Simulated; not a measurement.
# CuZr4Sb6, a composed functional: a self-consistent calculation at fixed positions

Program: an electronic-structure code (development build), plane waves with its own PAW datasets. The cell is a crystal's, with a point defect. It was generated, and needn't be a real material.

## Input

Lengths are in Å, energies in eV and positions fractional. Keys for the starting density, mixing and convergence are left out.

```yaml
crystal:
  lattice:
    - [7.937508, -0.047049, 0.047593]
    - [-0.023524, 3.964156, 0.003128]
    - [0.052523, 0.006904, 8.706537]
  atoms:
    - { symbol: Cu, position: [0.995107, 0.018715, 0.990088] }
    - { symbol: Zr, position: [0.019833, 0.521044, 0.738532] }
    - { symbol: Zr, position: [0.483718, 0.467208, 0.711665] }
    - { symbol: Zr, position: [0.262748, 0.970711, 0.228201] }
    - { symbol: Zr, position: [0.743438, 0.922868, 0.273113] }
    - { symbol: Sb, position: [0.260901, 0.465743, 0.994661] }
    - { symbol: Sb, position: [0.795071, 0.474821, 0.989926] }
    - { symbol: Sb, position: [0.007548, 0.49728, 0.403295] }
    - { symbol: Sb, position: [0.475106, 0.467324, 0.373045] }
    - { symbol: Sb, position: [0.243918, 0.018262, 0.603321] }
    - { symbol: Sb, position: [0.748373, 0.045499, 0.647537] }
kpoints:
  mp_grid: { grid: [3, 5, 2], shift: [0.5, 0.5, 0.5] }
magnetization:
  spin_polarized: false
scf:
  occupations: { method: methfessel_paxton, width: 0.0288 }
  lower_state_search: "off"
hamiltonian:
  pseudopotentials: { kind: paw }
  xc:
    exchange: { pbe: { weight: 1.0, kappa: 0.579, mu: 0.2571 } }
    correlation: pbe
basis:
  ecutwfc: 420
```

## Result

- Free energy: -62490.7463 eV per cell, -5680.9769 eV per atom (its zero depends on the PAW datasets)
- Energy extrapolated to zero smearing: -62490.7463 eV per cell
- Valence electrons: 157
- k-points at the start of the run: 15
- Spin: not polarised

Electrons near each atom are the smooth valence density's integral over a sphere (radii in Å: Cu 1.40, Zr 1.40, Sb 1.40). The spheres may overlap, only waves up to 11 Å⁻¹ are summed, and the values aren't ionic charges.

| Atom | Electrons |
|---|---|
| Cu 1 | 18.64 |
| Zr 2 | 10.10 |
| Zr 3 | 10.02 |
| Zr 4 | 10.01 |
| Zr 5 | 9.87 |
| Sb 6 | 13.27 |
| Sb 7 | 13.25 |
| Sb 8 | 13.16 |
| Sb 9 | 13.29 |
| Sb 10 | 13.29 |
| Sb 11 | 13.22 |

Long-wave Fourier components of the smooth valence density, as its integral over the cell times exp(-iG·r), in electrons:

| h k l | d, Å | Re | Im |
|---|---|---|---|
| 0 0 1 | 8.706 | 2.04 | 4.01 |
| 1 0 0 | 7.937 | 20.3 | -5.14 |
| 1 0 1 | 5.901 | 17.3 | 6.67 |
| 1 0 -1 | 5.830 | 22.3 | -2.62 |
| 0 0 2 | 4.353 | 11.3 | -0.48 |
| 2 0 0 | 3.968 | -4.55 | 9.85 |
| 0 1 0 | 3.964 | -6.48 | -8.19 |
| 1 0 2 | 3.836 | 18.9 | -0.29 |
| 1 0 -2 | 3.797 | 25.3 | -8.14 |
| 2 0 1 | 3.627 | -3.37 | 7.83 |
| 0 1 1 | 3.610 | 5.93 | -1.31 |
| 0 1 -1 | 3.605 | -7.61 | -1.50 |
| 2 0 -1 | 3.595 | -8.88 | 6.63 |
| 1 -1 0 | 3.563 | 13.7 | 1.40 |

This state isn't known to be the ground state.
